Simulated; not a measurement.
# Li6Sm2Sb4, PBE: a self-consistent calculation at fixed positions

Program: an electronic-structure code (development build), plane waves with its own PAW datasets. The cell is a known structure type with other elements put in, at an estimated volume. It was generated, and needn't be a real material.

## Input

Lengths are in Å, energies in eV and positions fractional. Keys for the starting density, mixing and convergence are left out.

```yaml
crystal:
  lattice:
    - [4.48371149, 7.76600609, 0.0]
    - [-2.24185575, 3.88300305, 0.0]
    - [0.0, 0.0, 7.11471894]
  atoms:
    - { symbol: Li, position: [0.16665, 0.3334, 0.648] }
    - { symbol: Li, position: [0.66665, 0.3334, 0.648] }
    - { symbol: Li, position: [0.33335, 0.6666, 0.352] }
    - { symbol: Li, position: [0.83335, 0.6666, 0.352] }
    - { symbol: Li, position: [0.0, 0.0, 0.5] }
    - { symbol: Li, position: [0.5, 0.0, 0.5] }
    - { symbol: Sm, position: [0.0, 0.0, 0.0], spin: 5.0 }
    - { symbol: Sm, position: [0.5, 0.0, 0.0], spin: -5.0 }
    - { symbol: Sb, position: [0.16665, 0.3334, 0.24792] }
    - { symbol: Sb, position: [0.66665, 0.3334, 0.24792] }
    - { symbol: Sb, position: [0.33335, 0.6666, 0.75208] }
    - { symbol: Sb, position: [0.83335, 0.6666, 0.75208] }
kpoints:
  mp_grid: { grid: [3, 5, 3], shift: [0.0, 0.5, 0.5] }
magnetization:
  spin_polarized: true
scf:
  occupations: { method: fermi_dirac }
hamiltonian:
  pseudopotentials: { kind: paw }
  xc: pbe
basis:
  ecutwfc: 420
```

## Result

- Free energy: -43664.6338 eV per cell, -3638.7195 eV per atom (its zero depends on the PAW datasets)
- Energy extrapolated to zero smearing: -43664.3856 eV per cell
- Valence electrons: 110
- k-points at the start of the run: 23
- Spin: collinear
- Total spin moment of the cell: about 0.0 μB

Electrons near each atom are the smooth valence density's integral over a sphere (radii in Å: Li 1.40, Sm 1.40, Sb 1.40). The spheres may overlap, only waves up to 11 Å⁻¹ are summed, and the values aren't ionic charges. The spin moments are the program's own, from other spheres that don't overlap.

| Atom | Electrons | Spin moment, μB |
|---|---|---|
| Li 1 | 2.89 | 0.01 |
| Li 2 | 2.89 | -0.01 |
| Li 3 | 2.89 | -0.01 |
| Li 4 | 2.89 | 0.01 |
| Li 5 | 2.60 | 0.00 |
| Li 6 | 2.60 | 0.00 |
| Sm 7 | 13.75 | 5.50 |
| Sm 8 | 13.75 | -5.50 |
| Sb 9 | 13.29 | -0.02 |
| Sb 10 | 13.29 | 0.02 |
| Sb 11 | 13.29 | 0.02 |
| Sb 12 | 13.29 | -0.02 |

Long-wave Fourier components of the smooth valence density, as its integral over the cell times exp(-iG·r), in electrons:

| h k l | d, Å | Re | Im |
|---|---|---|---|
| 0 0 1 | 7.115 | 17.1 | 0.00 |
| 0 1 0 | 3.883 | -0.20 | 0.00 |
| 2 0 0 | 3.883 | -0.18 | 0.00 |
| 2 1 0 | 3.883 | -0.17 | 0.00 |
| 0 0 2 | 3.557 | -18.9 | 0.00 |
| 0 1 1 | 3.408 | -10.9 | 0.00 |
| 0 1 -1 | 3.408 | 46.3 | 0.00 |
| 2 0 1 | 3.408 | -10.9 | 0.00 |
| 2 0 -1 | 3.408 | 46.3 | 0.00 |
| 2 1 1 | 3.408 | 46.3 | 0.00 |
| 2 1 -1 | 3.408 | -10.9 | 0.00 |
| 0 1 2 | 2.623 | 28.7 | 0.00 |
| 0 1 -2 | 2.623 | 41.7 | 0.00 |
| 2 0 2 | 2.623 | 28.7 | 0.00 |

This state isn't known to be the ground state. An open f shell has many self-consistent states, and a run often ends in a higher one.
